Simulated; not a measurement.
# Ca2Mg4Bi4, r2SCAN: a self-consistent calculation at fixed positions

Program: an electronic-structure code (development build), plane waves with its own PAW datasets. The cell is strained, with displaced atoms. It was generated, and needn't be a real material.

## Input

Lengths are in Å, energies in eV and positions fractional. Keys for the starting density, mixing and convergence are left out.

```yaml
crystal:
  lattice:
    - [7.345149, 4.162688, 0.039717]
    - [-2.458336, 4.179926, -0.011422]
    - [4.943159, -0.00607, 7.882733]
  atoms:
    - { symbol: Ca, position: [0.992766, 0.994412, 0.003155] }
    - { symbol: Ca, position: [0.493664, 0.498888, 0.008071] }
    - { symbol: Mg, position: [0.349357, 0.323028, 0.637313] }
    - { symbol: Mg, position: [0.849037, 0.809077, 0.638574] }
    - { symbol: Mg, position: [0.159269, 0.177225, 0.36493] }
    - { symbol: Mg, position: [0.639253, 0.693678, 0.383669] }
    - { symbol: Bi, position: [0.041635, 0.605833, 0.247491] }
    - { symbol: Bi, position: [0.54705, 0.116917, 0.243549] }
    - { symbol: Bi, position: [0.4469, 0.833819, 0.763682] }
    - { symbol: Bi, position: [0.949711, 0.368413, 0.76325] }
kpoints:
  mp_grid: { grid: [3, 4, 3], shift: [0.5, 0.5, 0.0] }
magnetization:
  spin_polarized: false
scf:
  occupations: { method: fermi_dirac }
  lower_state_search: "off"
hamiltonian:
  pseudopotentials: { kind: paw }
  xc: r2scan
basis:
  ecutwfc: 500
```

## Result

- Free energy: -60999.9463 eV per cell, -6099.9946 eV per atom (its zero depends on the PAW datasets)
- Energy extrapolated to zero smearing: -60999.9462 eV per cell
- Valence electrons: 120
- k-points at the start of the run: 18
- Spin: not polarised

Electrons near each atom are the smooth valence density's integral over a sphere (radii in Å: Ca 1.40, Mg 1.40, Bi 1.40). The spheres may overlap, only waves up to 11 Å⁻¹ are summed, and the values aren't ionic charges.

| Atom | Electrons |
|---|---|
| Ca 1 | 8.29 |
| Ca 2 | 8.29 |
| Mg 3 | 8.80 |
| Mg 4 | 8.76 |
| Mg 5 | 8.76 |
| Mg 6 | 8.77 |
| Bi 7 | 13.01 |
| Bi 8 | 13.03 |
| Bi 9 | 13.05 |
| Bi 10 | 13.02 |

Long-wave Fourier components of the smooth valence density, as the integral over the cell of the density times exp(-iG·r), in electrons:

| h k l | d, Å | Re | Im |
|---|---|---|---|
| 0 0 1 | 7.857 | -4.31 | 0.28 |
| 1 0 1 | 7.465 | 0.32 | 0.46 |
| 1 0 0 | 7.407 | -0.72 | -0.41 |
| 0 1 -1 | 4.639 | 2.94 | 1.70 |
| 0 1 0 | 4.627 | -2.39 | 1.70 |
| 1 0 2 | 4.470 | -0.58 | 1.45 |
| 1 0 -1 | 4.432 | 1.24 | -0.36 |
| 1 -1 1 | 4.234 | -25.1 | 3.23 |
| 2 0 1 | 4.221 | -24.1 | 0.72 |
| 1 1 0 | 4.176 | -20.6 | -1.66 |
| 0 0 2 | 3.928 | -29.7 | 1.43 |
| 1 -1 2 | 3.741 | 35.1 | -4.72 |
| 2 0 2 | 3.733 | 8.24 | -1.46 |
| 1 -1 0 | 3.714 | 9.06 | 3.72 |

This state isn't known to be the ground state.
